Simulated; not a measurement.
# Zn2Pb2Ca, a composed functional: a self-consistent calculation at fixed positions

Program: an electronic-structure code (development build), plane waves with its own PAW datasets. The cell is a known structure type with other elements put in, then strained and with its atoms displaced. It was generated, and needn't be a real material.

## Input

Lengths are in Å, energies in eV and positions fractional. Keys for the starting density, mixing and convergence are left out.

```yaml
crystal:
  lattice:
    - [2.242558, 3.863884, 0.035829]
    - [-2.25804, 3.872823, 0.031854]
    - [0.00673, 0.066154, 7.587465]
  atoms:
    - { symbol: Zn, position: [0.3523, 0.321004, 0.635362] }
    - { symbol: Zn, position: [0.71601, 0.660302, 0.364784] }
    - { symbol: Pb, position: [0.35165, 0.354011, 0.255692] }
    - { symbol: Pb, position: [0.663344, 0.658036, 0.742141] }
    - { symbol: Ca, position: [0.985563, 0.986368, 0.999493] }
kpoints:
  mp_grid: { grid: [5, 5, 3], shift: [0.5, 0.5, 0.5] }
magnetization:
  spin_polarized: false
scf:
  occupations: { method: fermi_dirac, width: 0.0104 }
  lower_state_search: "off"
hamiltonian:
  pseudopotentials: { kind: paw }
  xc: { exchange: { pbe: 0.1, rpbe: 0.9 }, correlation: pbesol }
basis:
  ecutwfc: 420
```

## Result

- Free energy: -32356.0590 eV per cell, -6471.2118 eV per atom (its zero depends on the PAW datasets)
- Energy extrapolated to zero smearing: -32356.0585 eV per cell
- Valence electrons: 62
- k-points at the start of the run: 38
- Spin: not polarised

Electrons near each atom are the smooth valence density's integral over a sphere (radii in Å: Zn 1.40, Pb 1.40, Ca 1.40). The spheres may overlap, only waves up to 11 Å⁻¹ are summed, and the values aren't ionic charges.

| Atom | Electrons |
|---|---|
| Zn 1 | 11.20 |
| Zn 2 | 11.21 |
| Pb 3 | 12.21 |
| Pb 4 | 12.20 |
| Ca 5 | 8.43 |

Long-wave Fourier components of the smooth valence density, as its integral over the cell times exp(-iG·r), in electrons:

| h k l | d, Å | Re | Im |
|---|---|---|---|
| 0 0 1 | 7.587 | -7.06 | 0.03 |
| 0 1 0 | 3.897 | -13.4 | 0.45 |
| 1 0 0 | 3.883 | -11.5 | 2.80 |
| 1 1 0 | 3.868 | -11.2 | 3.52 |
| 0 0 2 | 3.793 | -14.3 | -0.21 |
| 0 1 1 | 3.477 | 10.2 | 2.02 |
| 1 0 1 | 3.471 | 9.25 | -2.56 |
| 1 1 1 | 3.470 | 18.6 | 0.44 |
| 0 1 -1 | 3.456 | 14.4 | -0.49 |
| 1 0 -1 | 3.442 | 13.4 | 1.35 |
| 1 1 -1 | 3.422 | 8.20 | -0.27 |
| 1 1 2 | 2.732 | 22.6 | -1.55 |
| 0 1 2 | 2.728 | 1.00 | -0.47 |
| 1 0 2 | 2.728 | 0.35 | 3.11 |

This state isn't known to be the ground state.
